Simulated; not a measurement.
# SbAg3, a composed functional: a self-consistent calculation at fixed positions

Program: an electronic-structure code (development build), plane waves with its own PAW datasets. The cell is strained, with displaced atoms. It was generated, and needn't be a real material.

## Input

Lengths are in Å, energies in eV and positions fractional. Keys for the starting density, mixing and convergence are left out.

```yaml
crystal:
  lattice:
    - [4.962459, -0.004668, 0.01545]
    - [-0.002889, 3.024508, -0.019119]
    - [0.01674, -0.03347, 5.346284]
  atoms:
    - { symbol: Sb, position: [0.985132, 0.998441, 0.999123] }
    - { symbol: Ag, position: [0.500779, 0.480194, 0.173154] }
    - { symbol: Ag, position: [0.005409, 0.496226, 0.492026] }
    - { symbol: Ag, position: [0.507604, 0.976859, 0.675794] }
kpoints:
  mp_grid: { grid: [4, 6, 4], shift: [0.0, 0.0, 0.5] }
magnetization:
  spin_polarized: false
scf:
  occupations: { method: fermi_dirac }
  lower_state_search: "off"
hamiltonian:
  pseudopotentials: { kind: paw }
  xc: { exchange: { pbe: 0.23, b88: 0.77 }, correlation: pbesol }
basis:
  ecutwfc: 420
```

## Result

- Free energy: -29350.3553 eV per cell, -7337.5888 eV per atom (its zero depends on the PAW datasets)
- Energy extrapolated to zero smearing: -29350.3355 eV per cell
- Valence electrons: 72
- k-points at the start of the run: 48
- Spin: not polarised

Electrons near each atom are the smooth valence density's integral over a sphere (radii in Å: Sb 1.40, Ag 1.40). The spheres may overlap, only waves up to 11 Å⁻¹ are summed, and the values aren't ionic charges.

| Atom | Electrons |
|---|---|
| Sb 1 | 13.09 |
| Ag 2 | 18.03 |
| Ag 3 | 18.01 |
| Ag 4 | 18.00 |

Long-wave Fourier components of the smooth valence density, as its integral over the cell times exp(-iG·r), in electrons:

| h k l | d, Å | Re | Im |
|---|---|---|---|
| 0 0 1 | 5.346 | -3.94 | -0.63 |
| 1 0 0 | 4.962 | -4.26 | 1.42 |
| 1 0 1 | 3.648 | -4.85 | 0.41 |
| 1 0 -1 | 3.626 | -3.69 | 1.91 |
| 0 1 0 | 3.024 | -3.81 | 0.05 |
| 0 0 2 | 2.673 | 6.04 | -17.5 |
| 0 1 -1 | 2.647 | 11.7 | -21.8 |
| 0 1 1 | 2.618 | 6.17 | 19.5 |
| 1 -1 0 | 2.585 | -3.33 | 1.99 |
| 1 1 0 | 2.580 | -3.50 | 1.16 |
| 2 0 0 | 2.481 | 39.4 | -0.51 |
| 1 0 2 | 2.359 | 29.5 | 17.7 |
| 1 0 -2 | 2.347 | 28.4 | -17.6 |
| 1 -1 1 | 2.340 | 23.3 | -18.7 |

This state isn't known to be the ground state.
